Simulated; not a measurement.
# Rb6Hg6F18, PBE: a self-consistent calculation at fixed positions

Program: an electronic-structure code (development build), plane waves with its own PAW datasets. The cell is a slab in vacuum. It was generated, and needn't be a real material.

## Input

Lengths are in Å, energies in eV and positions fractional. Keys for the starting density, mixing and convergence are left out.

```yaml
crystal:
  lattice:
    - [4.431623, 0.0, 0.0]
    - [-0.022772, -4.45903, 0.0]
    - [0.0, 0.0, 38.302325]
  atoms:
    - { symbol: Rb, position: [0.97598, 0.969881, 0.088192] }
    - { symbol: Rb, position: [0.847538, 0.972492, 0.201771] }
    - { symbol: Rb, position: [0.799771, 0.006291, 0.32036] }
    - { symbol: Rb, position: [0.763973, 0.046684, 0.432646] }
    - { symbol: Rb, position: [0.584517, 0.026342, 0.550455] }
    - { symbol: Rb, position: [0.574778, 0.026167, 0.66574] }
    - { symbol: Hg, position: [0.495535, 0.507493, 0.030042] }
    - { symbol: Hg, position: [0.351778, 0.49864, 0.139745] }
    - { symbol: Hg, position: [0.293244, 0.511792, 0.260443] }
    - { symbol: Hg, position: [0.301432, 0.570049, 0.37663] }
    - { symbol: Hg, position: [0.173609, 0.507269, 0.489025] }
    - { symbol: Hg, position: [0.093265, 0.538223, 0.606156] }
    - { symbol: F, position: [0.995424, 0.491787, 0.023943] }
    - { symbol: F, position: [0.8958, 0.473244, 0.144759] }
    - { symbol: F, position: [0.859193, 0.543628, 0.250248] }
    - { symbol: F, position: [0.786575, 0.510534, 0.378619] }
    - { symbol: F, position: [0.647626, 0.576166, 0.488238] }
    - { symbol: F, position: [0.570822, 0.493153, 0.610065] }
    - { symbol: F, position: [0.418553, 0.529053, 0.090282] }
    - { symbol: F, position: [0.374164, 0.519627, 0.202319] }
    - { symbol: F, position: [0.335744, 0.477854, 0.316745] }
    - { symbol: F, position: [0.19205, 0.519905, 0.435984] }
    - { symbol: F, position: [0.120404, 0.526926, 0.548969] }
    - { symbol: F, position: [0.102223, 0.507155, 0.662821] }
    - { symbol: F, position: [0.482867, 0.9678, 0.029603] }
    - { symbol: F, position: [0.407815, 0.982099, 0.145768] }
    - { symbol: F, position: [0.346295, 0.967465, 0.261442] }
    - { symbol: F, position: [0.2433, 0.02237, 0.376267] }
    - { symbol: F, position: [0.16508, 0.963407, 0.493613] }
    - { symbol: F, position: [0.076176, 0.014876, 0.608647] }
kpoints:
  mp_grid: { grid: [4, 4, 1], shift: [0.0, 0.5, 0.0] }
magnetization:
  spin_polarized: false
scf:
  occupations: { method: cold, width: 0.0626 }
  lower_state_search: "off"
hamiltonian:
  pseudopotentials: { kind: paw }
  xc: pbe
basis:
  ecutwfc: 420
```

## Result

- Free energy: -117039.0095 eV per cell, -3901.3003 eV per atom (its zero depends on the PAW datasets)
- Energy extrapolated to zero smearing: -117039.0105 eV per cell
- Valence electrons: 300
- k-points at the start of the run: 8
- Spin: not polarised

Electrons near each atom are the smooth valence density's integral over a sphere (radii in Å: Rb 1.40, Hg 1.40, F 0.96). The spheres may overlap, only waves up to 11 Å⁻¹ are summed, and the values aren't ionic charges.

| Atom | Electrons |
|---|---|
| Rb 1 | 7.45 |
| Rb 2 | 7.46 |
| Rb 3 | 7.44 |
| Rb 4 | 7.46 |
| Rb 5 | 7.45 |
| Rb 6 | 7.43 |
| Hg 7 | 18.46 |
| Hg 8 | 18.82 |
| Hg 9 | 18.75 |
| Hg 10 | 18.56 |
| Hg 11 | 18.71 |
| Hg 12 | 18.62 |
| F 13 | 6.65 |
| F 14 | 6.71 |
| F 15 | 6.73 |
| F 16 | 6.68 |
| F 17 | 6.69 |
| F 18 | 6.69 |
| F 19 | 6.77 |
| F 20 | 6.66 |
| F 21 | 6.68 |
| F 22 | 6.72 |
| F 23 | 6.68 |
| F 24 | 6.66 |
| F 25 | 6.67 |
| F 26 | 6.69 |
| F 27 | 6.70 |
| F 28 | 6.70 |
| F 29 | 6.71 |
| F 30 | 6.69 |

Long-wave Fourier components of the smooth valence density, as its integral over the cell times exp(-iG·r), in electrons:

| h k l | d, Å | Re | Im |
|---|---|---|---|
| 0 0 1 | 38.302 | -58.1 | -97.0 |
| 0 0 2 | 19.151 | 32.1 | -58.7 |
| 0 0 3 | 12.767 | 11.0 | -2.96 |
| 0 0 4 | 9.576 | -15.0 | -18.0 |
| 0 0 5 | 7.660 | 17.6 | -30.1 |
| 0 0 6 | 6.384 | 12.0 | 5.57 |
| 0 0 7 | 5.472 | -3.70 | -12.2 |
| 0 0 8 | 4.788 | 69.0 | -25.5 |
| 0 1 0 | 4.459 | -94.3 | 21.0 |
| 1 0 0 | 4.432 | -12.6 | -70.8 |
| 0 1 1 | 4.429 | 22.4 | 26.0 |
| 0 1 -1 | 4.429 | 4.22 | -39.1 |
| 1 0 1 | 4.402 | -66.8 | 49.5 |
| 1 0 -1 | 4.402 | -6.79 | -0.48 |

This state isn't known to be the ground state.
